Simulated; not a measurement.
# TaF6Cs2Tl, PBE: a self-consistent calculation at fixed positions

Program: an electronic-structure code (development build), plane waves with its own PAW datasets. The cell is a known structure type with other elements put in, then strained and with its atoms displaced. It was generated, and needn't be a real material.

## Input

Lengths are in Å, energies in eV and positions fractional. Keys for the starting density, mixing and convergence are left out.

```yaml
crystal:
  lattice:
    - [0.002981, 4.765254, 4.773819]
    - [4.793961, -0.004789, 4.781588]
    - [4.758744, 4.737806, 0.030428]
  atoms:
    - { symbol: Ta, position: [0.993762, 0.977705, 0.012076] }
    - { symbol: F, position: [0.785902, 0.187656, 0.239773] }
    - { symbol: F, position: [0.250675, 0.77901, 0.199887] }
    - { symbol: F, position: [0.205085, 0.844283, 0.774815] }
    - { symbol: F, position: [0.759443, 0.199393, 0.817461] }
    - { symbol: F, position: [0.270214, 0.189267, 0.776214] }
    - { symbol: F, position: [0.782569, 0.772767, 0.201331] }
    - { symbol: Cs, position: [0.282291, 0.199191, 0.230555] }
    - { symbol: Cs, position: [0.723753, 0.734351, 0.75403] }
    - { symbol: Tl, position: [0.527498, 0.516228, 0.46243] }
kpoints:
  mp_grid: { grid: [3, 3, 4], shift: [0.0, 0.5, 0.0] }
magnetization:
  spin_polarized: false
scf:
  occupations: { method: fermi_dirac, width: 0.0121 }
  lower_state_search: "off"
hamiltonian:
  pseudopotentials: { kind: paw }
  xc: pbe
basis:
  ecutwfc: 420
```

## Result

- Free energy: -37574.8255 eV per cell, -3757.4826 eV per atom (its zero depends on the PAW datasets)
- Energy extrapolated to zero smearing: -37574.8210 eV per cell
- Valence electrons: 86
- k-points at the start of the run: 19
- Spin: not polarised

Electrons near each atom are the smooth valence density's integral over a sphere (radii in Å: Ta 1.40, F 0.96, Cs 1.40, Tl 1.40). The spheres may overlap, only waves up to 11 Å⁻¹ are summed, and the values aren't ionic charges.

| Atom | Electrons |
|---|---|
| Ta 1 | 11.70 |
| F 2 | 6.70 |
| F 3 | 6.70 |
| F 4 | 6.80 |
| F 5 | 6.71 |
| F 6 | 6.66 |
| F 7 | 6.74 |
| Cs 8 | 6.70 |
| Cs 9 | 6.69 |
| Tl 10 | 11.19 |

Long-wave Fourier components of the smooth valence density, as its integral over the cell times exp(-iG·r), in electrons:

| h k l | d, Å | Re | Im |
|---|---|---|---|
| 0 1 0 | 5.519 | 13.8 | 2.62 |
| 1 1 1 | 5.512 | 6.87 | 0.77 |
| 1 0 0 | 5.507 | 1.66 | 2.15 |
| 0 0 1 | 5.465 | 10.1 | -3.21 |
| 0 1 1 | 4.775 | 23.6 | 3.24 |
| 1 1 0 | 4.762 | 20.4 | -2.96 |
| 1 0 1 | 4.754 | 21.5 | -0.51 |
| 1 2 1 | 3.385 | 14.5 | 4.49 |
| 1 -1 0 | 3.380 | 13.2 | -6.06 |
| 2 1 1 | 3.373 | 10.6 | 2.15 |
| 1 0 -1 | 3.358 | 10.8 | -0.60 |
| 1 1 2 | 3.357 | 13.0 | 7.25 |
| 0 1 -1 | 3.356 | 12.5 | -2.09 |
| 0 2 1 | 2.888 | -6.88 | 3.78 |

This state isn't known to be the ground state.
